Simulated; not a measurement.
# F4P2N2, revPBE: a self-consistent calculation at fixed positions

Program: an electronic-structure code (development build), plane waves with its own PAW datasets. The cell is strained, with displaced atoms. It was generated, and needn't be a real material.

## Input

Lengths are in Å, energies in eV and positions fractional. Keys for the starting density, mixing and convergence are left out.

```yaml
crystal:
  lattice:
    - [4.490737, 2.778236, 0.007447]
    - [4.480397, -2.761535, 0.005397]
    - [-0.007183, -0.001852, -4.9745]
  atoms:
    - { symbol: F, position: [0.425833, 0.818257, 0.927091] }
    - { symbol: F, position: [0.573297, 0.165543, 0.416465] }
    - { symbol: F, position: [0.177655, 0.577752, 0.940544] }
    - { symbol: F, position: [0.818392, 0.425738, 0.42422] }
    - { symbol: P, position: [0.11549, 0.868026, 0.990258] }
    - { symbol: P, position: [0.88125, 0.124814, 0.49051] }
    - { symbol: "N", position: [0.925277, 0.078676, 0.796554] }
    - { symbol: "N", position: [0.084264, 0.901987, 0.296086] }
kpoints:
  mp_grid: { grid: [4, 4, 4], shift: [0.5, 0.0, 0.0] }
magnetization:
  spin_polarized: false
scf:
  occupations: { method: gaussian, width: 0.0535 }
  lower_state_search: "off"
hamiltonian:
  pseudopotentials: { kind: paw }
  xc: revpbe
basis:
  ecutwfc: 420
```

## Result

- Free energy: -5527.7347 eV per cell, -690.9668 eV per atom (its zero depends on the PAW datasets)
- Energy extrapolated to zero smearing: -5527.7347 eV per cell
- Valence electrons: 48
- k-points at the start of the run: 32
- Spin: not polarised

Electrons near each atom are the smooth valence density's integral over a sphere (radii in Å: F 0.96, P 1.39, N 1.02). The spheres may overlap, only waves up to 11 Å⁻¹ are summed, and the values aren't ionic charges.

| Atom | Electrons |
|---|---|
| F 1 | 6.85 |
| F 2 | 6.82 |
| F 3 | 6.95 |
| F 4 | 6.88 |
| P 5 | 10.52 |
| P 6 | 9.61 |
| N 7 | 5.62 |
| N 8 | 5.56 |

Long-wave Fourier components of the smooth valence density, as its integral over the cell times exp(-iG·r), in electrons:

| h k l | d, Å | Re | Im |
|---|---|---|---|
| 0 0 1 | 4.974 | 0.50 | -0.99 |
| 1 0 0 | 4.721 | 6.12 | -0.17 |
| 0 1 0 | 4.706 | 6.22 | 1.00 |
| 1 1 0 | 4.486 | 14.5 | 0.42 |
| 1 0 -1 | 3.428 | -3.15 | -15.7 |
| 1 0 1 | 3.421 | 3.44 | -15.2 |
| 0 1 -1 | 3.420 | 2.71 | 15.0 |
| 0 1 1 | 3.417 | -3.71 | 15.7 |
| 1 1 -1 | 3.336 | -0.55 | 0.13 |
| 1 1 1 | 3.326 | 1.66 | 0.68 |
| 1 -1 0 | 2.770 | -13.3 | -0.09 |
| 2 1 0 | 2.636 | 12.5 | -0.02 |
| 1 2 0 | 2.627 | 10.5 | 1.54 |
| 0 0 2 | 2.487 | 8.42 | 18.8 |

This state isn't known to be the ground state.
